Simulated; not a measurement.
# Te4Rh6, r2SCAN: a self-consistent calculation at fixed positions

Program: an electronic-structure code (development build), plane waves with its own PAW datasets. The cell is strained, with displaced atoms. It was generated, and needn't be a real material.

## Input

Lengths are in Å, energies in eV and positions fractional. Keys for the starting density, mixing and convergence are left out.

```yaml
crystal:
  lattice:
    - [-7.692117, 0.00502, -0.012275]
    - [0.005898, -0.010296, 3.675899]
    - [-0.001111, 6.199524, 1.820618]
  atoms:
    - { symbol: Te, position: [0.722522, 0.257901, 0.514553] }
    - { symbol: Te, position: [0.240258, 0.749801, 0.518934] }
    - { symbol: Rh, position: [0.948741, 0.657899, 0.676147] }
    - { symbol: Rh, position: [0.042195, 0.323005, 0.326064] }
    - { symbol: Rh, position: [0.434072, 0.369081, 0.322921] }
    - { symbol: Rh, position: [0.531906, 0.652097, 0.686307] }
    - { symbol: Te, position: [0.010396, 0.974598, 0.019203] }
    - { symbol: Te, position: [0.496096, 0.982085, 0.01525] }
    - { symbol: Rh, position: [0.741326, 0.465361, 0.056827] }
    - { symbol: Rh, position: [0.23207, 0.496012, 0.96637] }
kpoints:
  mp_grid: { grid: [3, 5, 3], shift: [0.5, 0.0, 0.0] }
magnetization:
  spin_polarized: false
scf:
  occupations: { method: fermi_dirac }
  lower_state_search: "off"
hamiltonian:
  pseudopotentials: { kind: paw }
  xc: r2scan
basis:
  ecutwfc: 500
```

## Result

- Free energy: -66472.9436 eV per cell, -6647.2944 eV per atom (its zero depends on the PAW datasets)
- Energy extrapolated to zero smearing: -66472.8535 eV per cell
- Valence electrons: 166
- k-points at the start of the run: 23
- Spin: not polarised

Electrons near each atom are the smooth valence density's integral over a sphere (radii in Å: Te 1.40, Rh 1.40). The spheres may overlap, only waves up to 11 Å⁻¹ are summed, and the values aren't ionic charges.

| Atom | Electrons |
|---|---|
| Te 1 | 14.34 |
| Te 2 | 14.45 |
| Rh 3 | 16.44 |
| Rh 4 | 16.48 |
| Rh 5 | 16.55 |
| Rh 6 | 16.57 |
| Te 7 | 14.35 |
| Te 8 | 14.31 |
| Rh 9 | 16.38 |
| Rh 10 | 16.59 |

Long-wave Fourier components of the smooth valence density, as the integral over the cell of the density times exp(-iG·r), in electrons:

| h k l | d, Å | Re | Im |
|---|---|---|---|
| 1 0 0 | 7.692 | -0.41 | -3.74 |
| 0 0 1 | 6.205 | 2.67 | -1.75 |
| 1 0 1 | 4.832 | -5.86 | -1.46 |
| 1 0 -1 | 4.826 | 7.87 | 0.68 |
| 2 0 0 | 3.846 | 17.1 | -4.72 |
| 0 1 0 | 3.530 | -30.7 | 0.28 |
| 0 1 1 | 3.519 | -26.2 | -0.29 |
| 2 0 1 | 3.271 | 1.87 | -2.68 |
| 2 0 -1 | 3.267 | 0.18 | -2.04 |
| 1 -1 0 | 3.212 | -8.89 | -0.54 |
| 1 1 0 | 3.204 | 13.1 | 0.61 |
| 1 -1 -1 | 3.203 | 8.55 | 4.96 |
| 1 1 1 | 3.197 | -15.2 | -1.42 |
| 0 0 2 | 3.102 | 28.5 | -9.83 |

This state isn't known to be the ground state.
